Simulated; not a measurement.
# KYb2F7, PBEsol: a self-consistent calculation at fixed positions

Program: an electronic-structure code (development build), plane waves with its own PAW datasets. The cell is disordered. It was generated, and needn't be a real material.

## Input

Lengths are in Å, energies in eV and positions fractional. Keys for the starting density, mixing and convergence are left out.

```yaml
crystal:
  lattice:
    - [5.857752, -0.264186, 0.612669]
    - [-0.473936, 5.64814, -0.073857]
    - [0.098868, 0.666512, 4.844668]
  atoms:
    - { symbol: K, position: [0.275257, 0.01031, 0.313711] }
    - { symbol: Yb, position: [0.656017, 0.297518, 0.720378] }
    - { symbol: Yb, position: [0.171373, 0.55207, 0.892927] }
    - { symbol: F, position: [0.547381, 0.845453, 0.68352] }
    - { symbol: F, position: [0.691632, 0.714426, 0.420474] }
    - { symbol: F, position: [0.452716, 0.530484, 0.349519] }
    - { symbol: F, position: [0.779732, 0.383724, 0.191324] }
    - { symbol: F, position: [0.840299, 0.934926, 0.57502] }
    - { symbol: F, position: [0.6494, 0.701653, 0.07658] }
    - { symbol: F, position: [0.949363, 0.597826, 0.367806] }
kpoints:
  mp_grid: { grid: [3, 3, 4], shift: [0.0, 0.0, 0.0] }
magnetization:
  spin_polarized: false
scf:
  occupations: { method: fermi_dirac }
  lower_state_search: "off"
hamiltonian:
  pseudopotentials: { kind: paw }
  xc: pbesol
basis:
  ecutwfc: 420
```

## Result

- Free energy: -34461.5925 eV per cell, -3446.1592 eV per atom (its zero depends on the PAW datasets)
- Energy extrapolated to zero smearing: -34461.4078 eV per cell
- Valence electrons: 106
- k-points at the start of the run: 19
- Spin: not polarised

Electrons near each atom are the smooth valence density's integral over a sphere (radii in Å: K 1.40, Yb 1.40, F 0.96). The spheres may overlap, only waves up to 11 Å⁻¹ are summed, and the values aren't ionic charges.

| Atom | Electrons |
|---|---|
| K 1 | 7.85 |
| Yb 2 | 21.86 |
| Yb 3 | 21.86 |
| F 4 | 6.68 |
| F 5 | 6.64 |
| F 6 | 6.65 |
| F 7 | 6.68 |
| F 8 | 6.66 |
| F 9 | 6.61 |
| F 10 | 6.68 |

Long-wave Fourier components of the smooth valence density, as the integral over the cell of the density times exp(-iG·r), in electrons:

| h k l | d, Å | Re | Im |
|---|---|---|---|
| 1 0 0 | 5.793 | -10.7 | 17.3 |
| 0 1 0 | 5.567 | -29.0 | 7.57 |
| 0 0 1 | 4.811 | -4.69 | 12.7 |
| 1 -1 0 | 4.341 | -14.9 | -1.72 |
| 1 0 1 | 3.973 | 3.15 | -22.8 |
| 0 1 1 | 3.918 | -4.00 | -2.57 |
| 1 1 0 | 3.751 | 4.52 | 9.04 |
| 1 0 -1 | 3.478 | 10.4 | -10.8 |
| 0 1 -1 | 3.414 | -27.9 | 1.16 |
| 1 1 1 | 3.257 | -27.4 | 18.4 |
| 1 -1 -1 | 3.234 | -4.73 | 29.5 |
| 1 -1 1 | 3.212 | -22.0 | -9.74 |
| 2 0 0 | 2.897 | -19.1 | -25.2 |
| 0 2 0 | 2.784 | 4.25 | 0.66 |

This state isn't known to be the ground state.
